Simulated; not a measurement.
# La2NiAs4, r2SCANh: a self-consistent calculation at fixed positions

Program: an electronic-structure code (development build), plane waves with its own PAW datasets. The cell is a known structure type with other elements put in, then strained and with its atoms displaced. It was generated, and needn't be a real material.

## Input

Lengths are in Å, energies in eV and positions fractional. Keys for the starting density, mixing and convergence are left out.

```yaml
crystal:
  lattice:
    - [0.013086, 4.392059, 0.004585]
    - [4.379085, 0.013086, 0.003307]
    - [2.190682, 2.19508, -7.177139]
  atoms:
    - { symbol: La, position: [0.346257, 0.360005, 0.275737] }
    - { symbol: La, position: [0.643929, 0.628293, 0.712701] }
    - { symbol: Ni, position: [0.98173, 0.007973, 0.028461] }
    - { symbol: As, position: [0.477146, 0.978739, 0.016728] }
    - { symbol: As, position: [0.014732, 0.51153, 0.998622] }
    - { symbol: As, position: [0.172326, 0.177774, 0.641731] }
    - { symbol: As, position: [0.821506, 0.784101, 0.347429] }
kpoints:
  mp_grid: { grid: [3, 3, 2], shift: [0, 0, 0] }
magnetization:
  spin_polarized: false
scf:
  occupations: { method: fermi_dirac }
hamiltonian:
  pseudopotentials: { kind: paw }
  xc: r2scanh
basis:
  ecutwfc: 500
```

## Result

The hybrid ran on the mesh above. Its free energy and density were then corrected to a 4×4×3 mesh, by adding the change that an r2SCAN run showed between the two meshes.

- Free energy: -37834.4333 eV per cell, -5404.9190 eV per atom (its zero depends on the PAW datasets)
- Valence electrons: 100
- k-points at the start of the run: 10
- Spin: not polarised

Electrons near each atom are the smooth valence density's integral over a sphere (radii in Å: La 1.40, Ni 1.38, As 1.40). The spheres may overlap, only waves up to 11 Å⁻¹ are summed, and the values aren't ionic charges.

| Atom | Electrons |
|---|---|
| La 1 | 8.42 |
| La 2 | 8.33 |
| Ni 3 | 18.58 |
| As 4 | 14.53 |
| As 5 | 14.51 |
| As 6 | 14.18 |
| As 7 | 14.32 |

Long-wave Fourier components of the smooth valence density, as its integral over the cell times exp(-iG·r), in electrons:

| h k l | d, Å | Re | Im |
|---|---|---|---|
| 0 0 1 | 7.181 | 24.1 | -5.06 |
| 1 0 0 | 4.202 | 18.8 | -1.12 |
| 1 0 1 | 4.198 | 17.5 | -2.43 |
| 0 1 0 | 4.190 | 14.8 | 2.30 |
| 0 1 1 | 4.187 | 20.8 | -0.88 |
| 0 0 2 | 3.591 | 20.2 | -8.42 |
| 1 0 -1 | 3.240 | 1.04 | 0.65 |
| 0 1 -1 | 3.234 | 1.35 | 3.43 |
| 1 0 2 | 3.233 | 0.56 | -4.49 |
| 0 1 2 | 3.229 | 0.15 | -8.92 |
| 1 1 1 | 3.110 | 22.0 | 2.66 |
| 1 -1 0 | 3.092 | 21.7 | 0.32 |
| 1 1 0 | 2.857 | -20.6 | -2.15 |
| 1 1 2 | 2.852 | -17.5 | -5.31 |

This state isn't known to be the ground state.
